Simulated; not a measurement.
# Nd2O2, PBE +U: a self-consistent calculation at fixed positions

Program: an electronic-structure code (development build), plane waves with its own PAW datasets. The cell is a known structure type with other elements put in, at an estimated volume. It was generated, and needn't be a real material.

## Input

Lengths are in Å, energies in eV and positions fractional. Keys for the starting density, mixing and convergence are left out.

```yaml
crystal:
  lattice:
    - [5.07922048, 2.53961024, 2.53961024]
    - [2.53961024, 5.07922048, 2.53961024]
    - [2.53961024, 2.53961024, 5.07922048]
  atoms:
    - { symbol: Nd, position: [0.0, 0.0, 0.0], spin: 4.0 }
    - { symbol: Nd, position: [0.5, 0.5, 0.5], spin: 4.0 }
    - { symbol: O, position: [0.25, 0.25, 0.25] }
    - { symbol: O, position: [0.75, 0.75, 0.75] }
kpoints:
  mp_grid: { grid: [6, 6, 6], shift: [0.0, 0.0, 0.0] }
magnetization:
  spin_polarized: true
scf:
  occupations: { method: fermi_dirac }
hamiltonian:
  pseudopotentials: { kind: paw }
  xc: pbe
  hubbard:
    projectors: all-electron-ortho-atomic
    sites: [{ species: Nd, l: f, u_eff: 4.49 }]
basis:
  ecutwfc: 420
```

## Result

- Free energy: -15801.6525 eV per cell, -3950.4131 eV per atom (its zero depends on the PAW datasets)
- Energy extrapolated to zero smearing: -15801.6202 eV per cell
- Valence electrons: 40
- k-points at the start of the run: 112 (the crystal's symmetry wasn't imposed)
- Spin: collinear
- Total spin moment of the cell: about 6.5 μB

Electrons near each atom are the smooth valence density's integral over a sphere (radii in Å: Nd 1.40, O 0.95). The spheres may overlap, only waves up to 11 Å⁻¹ are summed, and the values aren't ionic charges. The spin moments are the program's own, from other spheres that don't overlap.

| Atom | Electrons | Spin moment, μB |
|---|---|---|
| Nd 1 | 11.61 | 3.03 |
| Nd 2 | 11.61 | 3.03 |
| O 3 | 5.63 | -0.03 |
| O 4 | 5.63 | -0.03 |

Long-wave Fourier components of the smooth valence density, as its integral over the cell times exp(-iG·r), in electrons:

| h k l | d, Å | Re | Im |
|---|---|---|---|
| 0 1 1 | 2.933 | 3.88 | 0.00 |
| 1 0 1 | 2.933 | 3.88 | 0.00 |
| 2 2 2 | 2.933 | 3.88 | 0.00 |
| 1 1 0 | 2.933 | 3.88 | 0.00 |
| 1 1 2 | 2.540 | 18.2 | 0.00 |
| 1 2 1 | 2.540 | 18.2 | 0.00 |
| 2 1 1 | 2.540 | 18.2 | 0.00 |
| 1 -1 0 | 1.796 | 9.60 | 0.00 |
| 3 3 2 | 1.796 | 9.60 | 0.00 |
| 2 3 3 | 1.796 | 9.60 | 0.00 |
| 3 2 3 | 1.796 | 9.60 | 0.00 |
| 0 1 -1 | 1.796 | 9.60 | 0.00 |
| 1 0 -1 | 1.796 | 9.60 | 0.00 |
| 0 2 0 | 1.531 | -1.38 | 0.00 |

This state isn't known to be the ground state. An open f shell has many self-consistent states, and a run often ends in a higher one.
